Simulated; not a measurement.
# Cr2Br6Rb2, PBE: a self-consistent calculation at fixed positions

Program: an electronic-structure code (development build), plane waves with its own PAW datasets. The cell is a known structure type with other elements put in, at an estimated volume. It was generated, and needn't be a real material.

## Input

Lengths are in Å, energies in eV and positions fractional. Keys for the starting density, mixing and convergence are left out.

```yaml
crystal:
  lattice:
    - [5.49057491, 0.0, 0.0]
    - [0.0, 5.49057491, 0.0]
    - [0.0, 0.0, 10.98114981]
  atoms:
    - { symbol: Cr, position: [0.0, 0.0, 0.0], spin: -1.86 }
    - { symbol: Cr, position: [0.0, 0.0, 0.5], spin: -1.86 }
    - { symbol: Br, position: [0.5, 0.0, 0.0], spin: 0.6 }
    - { symbol: Br, position: [0.5, 0.0, 0.5], spin: 0.6 }
    - { symbol: Br, position: [0.0, 0.5, 0.0], spin: 0.6 }
    - { symbol: Br, position: [0.0, 0.5, 0.5], spin: 0.6 }
    - { symbol: Br, position: [0.0, 0.0, 0.25], spin: 0.6 }
    - { symbol: Br, position: [0.0, 0.0, 0.75], spin: 0.6 }
    - { symbol: Rb, position: [0.5, 0.5, 0.25], spin: 0.6 }
    - { symbol: Rb, position: [0.5, 0.5, 0.75], spin: 0.6 }
kpoints:
  mp_grid: { grid: [4, 4, 2], shift: [0.5, 0.5, 0.5] }
magnetization:
  spin_polarized: true
scf:
  occupations: { method: fermi_dirac }
  lower_state_search: "off"
hamiltonian:
  pseudopotentials: { kind: paw }
  xc: pbe
basis:
  ecutwfc: 420
```

## Result

- Free energy: -30000.0603 eV per cell, -3000.0060 eV per atom (its zero depends on the PAW datasets)
- Valence electrons: 88
- Spin: collinear
- Total spin moment of the cell: about -8.0 μB

Electrons near each atom are the smooth valence density's integral over a sphere (radii in Å: Cr 1.40, Br 1.40, Rb 1.40). The spheres may overlap, only waves up to 11 Å⁻¹ are summed, and the values aren't ionic charges. The spin moments are the program's own, from other spheres that don't overlap.

| Atom | Electrons | Spin moment, μB |
|---|---|---|
| Cr 1 | 12.74 | -3.69 |
| Cr 2 | 12.74 | -3.69 |
| Br 3 | 6.08 | 0.02 |
| Br 4 | 6.08 | 0.02 |
| Br 5 | 6.08 | 0.02 |
| Br 6 | 6.08 | 0.02 |
| Br 7 | 6.08 | 0.02 |
| Br 8 | 6.08 | 0.02 |
| Rb 9 | 7.42 | 0.00 |
| Rb 10 | 7.42 | 0.00 |

Long-wave Fourier components of the smooth valence density, as its integral over the cell times exp(-iG·r), in electrons:

| h k l | d, Å | Re | Im |
|---|---|---|---|
| 0 1 0 | 5.491 | 21.3 | 0.00 |
| 1 0 0 | 5.491 | 21.3 | 0.00 |
| 0 0 2 | 5.491 | 21.3 | 0.00 |
| 1 1 0 | 3.882 | 23.7 | 0.00 |
| 1 -1 0 | 3.882 | 23.7 | 0.00 |
| 0 1 2 | 3.882 | 23.7 | 0.00 |
| 0 1 -2 | 3.882 | 23.7 | 0.00 |
| 1 0 2 | 3.882 | 23.7 | 0.00 |
| 1 0 -2 | 3.882 | 23.7 | 0.00 |
| 1 1 2 | 3.170 | -8.58 | 0.00 |
| 1 1 -2 | 3.170 | -8.58 | 0.00 |
| 1 -1 2 | 3.170 | -8.58 | 0.00 |
| 1 -1 -2 | 3.170 | -8.58 | 0.00 |
| 0 2 0 | 2.745 | 39.2 | 0.00 |

This state isn't known to be the ground state.
